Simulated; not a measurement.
# Cu4Si2Mg2S8, a composed functional: a self-consistent calculation at fixed positions

Program: an electronic-structure code (development build), plane waves with its own PAW datasets. The cell is disordered. It was generated, and needn't be a real material.

## Input

Lengths are in Å, energies in eV and positions fractional. Keys for the starting density, mixing and convergence are left out.

```yaml
crystal:
  lattice:
    - [6.539734, -1.142441, 0.803093]
    - [1.033975, 6.547758, -0.399076]
    - [-0.258001, 1.505168, 7.560258]
  atoms:
    - { symbol: Cu, position: [0.289768, 0.253756, 0.695313] }
    - { symbol: Cu, position: [0.922569, 0.716519, 0.384641] }
    - { symbol: Cu, position: [0.851515, 0.323023, 0.21184] }
    - { symbol: Cu, position: [0.225395, 0.055046, 0.37535] }
    - { symbol: Si, position: [0.541246, 0.56242, 0.059447] }
    - { symbol: Si, position: [0.569672, 0.87799, 0.24323] }
    - { symbol: Mg, position: [0.036274, 0.978254, 0.037429] }
    - { symbol: Mg, position: [0.665997, 0.070011, 0.542964] }
    - { symbol: S, position: [0.015234, 0.897012, 0.687655] }
    - { symbol: S, position: [0.647897, 0.931335, 0.904743] }
    - { symbol: S, position: [0.414831, 0.186915, 0.039953] }
    - { symbol: S, position: [0.570764, 0.479481, 0.436416] }
    - { symbol: S, position: [0.230072, 0.474174, 0.285431] }
    - { symbol: S, position: [0.276714, 0.667553, 0.562154] }
    - { symbol: S, position: [0.922937, 0.358597, 0.847396] }
    - { symbol: S, position: [0.70058, 0.64666, 0.704721] }
kpoints:
  mp_grid: { grid: [3, 3, 3], shift: [0.5, 0.5, 0.5] }
magnetization:
  spin_polarized: false
scf:
  occupations: { method: fermi_dirac }
  lower_state_search: "off"
hamiltonian:
  pseudopotentials: { kind: paw }
  xc:
    exchange: { pbe: { weight: 1.0, kappa: 0.833, mu: 0.2664 } }
    correlation: pbe
basis:
  ecutwfc: 420
```

## Result

- Free energy: -39009.3842 eV per cell, -2438.0865 eV per atom (its zero depends on the PAW datasets)
- Energy extrapolated to zero smearing: -39009.2547 eV per cell
- Valence electrons: 152
- k-points at the start of the run: 14
- Spin: not polarised

Electrons near each atom are the smooth valence density's integral over a sphere (radii in Å: Cu 1.40, Si 1.40, Mg 1.40, S 1.32). The spheres may overlap, only waves up to 11 Å⁻¹ are summed, and the values aren't ionic charges.

| Atom | Electrons |
|---|---|
| Cu 1 | 17.99 |
| Cu 2 | 18.11 |
| Cu 3 | 18.05 |
| Cu 4 | 18.06 |
| Si 5 | 2.83 |
| Si 6 | 2.89 |
| Mg 7 | 8.66 |
| Mg 8 | 8.70 |
| S 9 | 5.09 |
| S 10 | 5.17 |
| S 11 | 5.11 |
| S 12 | 5.12 |
| S 13 | 5.06 |
| S 14 | 5.01 |
| S 15 | 5.03 |
| S 16 | 5.06 |

Long-wave Fourier components of the smooth valence density, as its integral over the cell times exp(-iG·r), in electrons:

| h k l | d, Å | Re | Im |
|---|---|---|---|
| 0 0 1 | 7.638 | -26.8 | -18.6 |
| 1 0 0 | 6.675 | 19.2 | -4.09 |
| 0 1 0 | 6.583 | 12.9 | -18.3 |
| 0 1 1 | 5.341 | 2.21 | -7.84 |
| 1 0 1 | 5.169 | 11.1 | -8.46 |
| 1 0 -1 | 4.894 | -11.5 | 30.1 |
| 1 -1 0 | 4.760 | 18.2 | -25.4 |
| 0 1 -1 | 4.694 | -6.10 | -12.2 |
| 1 1 0 | 4.618 | -15.4 | -5.36 |
| 1 1 1 | 4.199 | -4.71 | -25.2 |
| 1 -1 -1 | 4.142 | 5.54 | -1.03 |
| 1 -1 1 | 3.944 | -20.2 | 35.6 |
| 0 0 2 | 3.819 | -12.1 | 7.81 |
| 1 1 -1 | 3.743 | 31.4 | 2.01 |

This state isn't known to be the ground state.
